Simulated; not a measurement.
# B4Ni4, a composed functional: a self-consistent calculation at fixed positions

Program: an electronic-structure code (development build), plane waves with its own PAW datasets. The cell is a known structure type with other elements put in, at an estimated volume. It was generated, and needn't be a real material.

## Input

Lengths are in Å, energies in eV and positions fractional. Keys for the starting density, mixing and convergence are left out.

```yaml
crystal:
  lattice:
    - [5.467085, 0.0, 0.0]
    - [0.0, 3.222373, 0.0]
    - [0.0, 0.0, 4.23132]
  atoms:
    - { symbol: B, position: [0.181, 0.25, 0.128] }
    - { symbol: B, position: [0.319, 0.75, 0.628] }
    - { symbol: B, position: [0.681, 0.25, 0.372] }
    - { symbol: B, position: [0.819, 0.75, 0.872] }
    - { symbol: Ni, position: [0.037, 0.25, 0.615] }
    - { symbol: Ni, position: [0.463, 0.75, 0.115] }
    - { symbol: Ni, position: [0.537, 0.25, 0.885] }
    - { symbol: Ni, position: [0.963, 0.75, 0.385] }
kpoints:
  mp_grid: { grid: [2, 4, 3], shift: [0, 0, 0] }
magnetization:
  spin_polarized: false
scf:
  occupations: { method: gaussian, width: 0.2216 }
hamiltonian:
  pseudopotentials: { kind: paw }
  xc:
    exchange: pbe
    correlation: pbe
    exx: { coeff: 0.172, omega: 0.321 }
basis:
  ecutwfc: 420
```

## Result

The hybrid ran on the mesh above. Its free energy and density were then corrected to a 4×6×4 mesh, by adding the change that a PBE run showed between the two meshes.

- Free energy: -23967.8722 eV per cell, -2995.9840 eV per atom (its zero depends on the PAW datasets)
- Valence electrons: 84
- k-points at the start of the run: 12
- Spin: not polarised

Electrons near each atom are the smooth valence density's integral over a sphere (radii in Å: B 1.15, Ni 1.38). The spheres may overlap, only waves up to 11 Å⁻¹ are summed, and the values aren't ionic charges.

| Atom | Electrons |
|---|---|
| B 1 | 2.56 |
| B 2 | 2.56 |
| B 3 | 2.56 |
| B 4 | 2.56 |
| Ni 5 | 19.16 |
| Ni 6 | 19.16 |
| Ni 7 | 19.16 |
| Ni 8 | 19.16 |

Long-wave Fourier components of the smooth valence density, as the integral over the cell of the density times exp(-iG·r), in electrons:

| h k l | d, Å | Re | Im |
|---|---|---|---|
| 1 0 1 | 3.346 | -40.0 | 0.00 |
| 1 0 -1 | 3.346 | -40.0 | 0.00 |
| 2 0 0 | 2.733 | 43.7 | 0.00 |
| 0 1 1 | 2.564 | 30.4 | 0.00 |
| 0 1 -1 | 2.564 | -30.4 | 0.00 |
| 1 1 1 | 2.321 | 6.39 | 0.00 |
| 1 1 -1 | 2.321 | 6.39 | 0.00 |
| 1 -1 1 | 2.321 | -6.39 | 0.00 |
| 1 -1 -1 | 2.321 | -6.39 | 0.00 |
| 2 0 1 | 2.296 | 12.3 | 0.00 |
| 2 0 -1 | 2.296 | -12.3 | 0.00 |
| 0 0 2 | 2.116 | 5.50 | 0.00 |
| 2 1 0 | 2.084 | -20.8 | 0.00 |
| 2 -1 0 | 2.084 | 20.8 | 0.00 |

This state isn't known to be the ground state. Spin polarisation was switched off, and a magnetic state may lie much lower.
